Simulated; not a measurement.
# F6Na2Ni2, LDA: a self-consistent calculation at fixed positions

Program: an electronic-structure code (development build), plane waves with its own PAW datasets. The cell is a slab in vacuum. It was generated, and needn't be a real material.

## Input

Lengths are in Å, energies in eV and positions fractional. Keys for the starting density, mixing and convergence are left out.

```yaml
crystal:
  lattice:
    - [7.185152, 0.0, 0.0]
    - [-0.020723, 2.960433, 0.0]
    - [0.0, 0.0, 20.64900234]
  atoms:
    - { symbol: F, position: [0.757031, 0.240545, 0.56521154] }
    - { symbol: F, position: [0.23712, 0.290929, 0.48909881] }
    - { symbol: F, position: [0.937992, 0.803725, 0.47287795] }
    - { symbol: F, position: [0.459232, 0.763776, 0.5879493] }
    - { symbol: F, position: [0.056048, 0.787498, 0.58835784] }
    - { symbol: F, position: [0.552643, 0.797321, 0.46923975] }
    - { symbol: Na, position: [0.741137, 0.282907, 0.41164216] }
    - { symbol: Na, position: [0.256843, 0.801071, 0.4177868] }
    - { symbol: Ni, position: [0.000615, 0.319825, 0.52840603], spin: 1.5 }
    - { symbol: Ni, position: [0.508764, 0.276387, 0.52672377], spin: -1.5 }
kpoints:
  mp_grid: { grid: [3, 6, 1], shift: [0.5, 0.5, 0.0] }
magnetization:
  spin_polarized: true
  magnetic_field: -29.57
scf:
  occupations: { method: cold, width: 0.0547 }
hamiltonian:
  pseudopotentials: { kind: paw }
  xc: lda
efield:
  axis: 3
  dipole_correction: true
  amplitude: 0.073
basis:
  ecutwfc: 420
```

## Result

- Free energy: -19240.8336 eV per cell, -1924.0834 eV per atom (its zero depends on the PAW datasets)
- Energy extrapolated to zero smearing: -19240.8333 eV per cell
- Valence electrons: 96
- k-points at the start of the run: 9
- Spin: collinear
- Total spin moment of the cell: about -0.2 μB

Electrons near each atom are the smooth valence density's integral over a sphere (radii in Å: F 0.96, Na 1.40, Ni 1.38). The spheres may overlap, only waves up to 11 Å⁻¹ are summed, and the values aren't ionic charges. The spin moments are the program's own, from other spheres that don't overlap.

| Atom | Electrons | Spin moment, μB |
|---|---|---|
| F 1 | 6.64 | 0.00 |
| F 2 | 6.74 | -0.01 |
| F 3 | 6.73 | -0.08 |
| F 4 | 6.61 | 0.23 |
| F 5 | 6.61 | -0.25 |
| F 6 | 6.74 | 0.07 |
| Na 7 | 8.33 | 0.00 |
| Na 8 | 8.53 | 0.00 |
| Ni 9 | 18.27 | -1.59 |
| Ni 10 | 17.98 | 1.51 |

Long-wave Fourier components of the smooth valence density, as the integral over the cell of the density times exp(-iG·r), in electrons:

| h k l | d, Å | Re | Im |
|---|---|---|---|
| 0 0 1 | 20.649 | -89.4 | 4.36 |
| 0 0 2 | 10.325 | 71.4 | -8.43 |
| 1 0 0 | 7.185 | -0.31 | 1.59 |
| 0 0 3 | 6.883 | -47.6 | 11.6 |
| 1 0 1 | 6.786 | 0.13 | -0.63 |
| 1 0 -1 | 6.786 | 0.24 | -2.15 |
| 1 0 2 | 5.897 | 0.67 | -0.51 |
| 1 0 -2 | 5.897 | -0.42 | 2.14 |
| 0 0 4 | 5.162 | 23.9 | -13.5 |
| 1 0 3 | 4.970 | -2.14 | 1.68 |
| 1 0 -3 | 4.970 | 1.15 | -1.50 |
| 1 0 4 | 4.192 | 3.93 | -2.77 |
| 1 0 -4 | 4.192 | -2.33 | 0.28 |
| 0 0 5 | 4.130 | -5.55 | 14.2 |

This state isn't known to be the ground state.
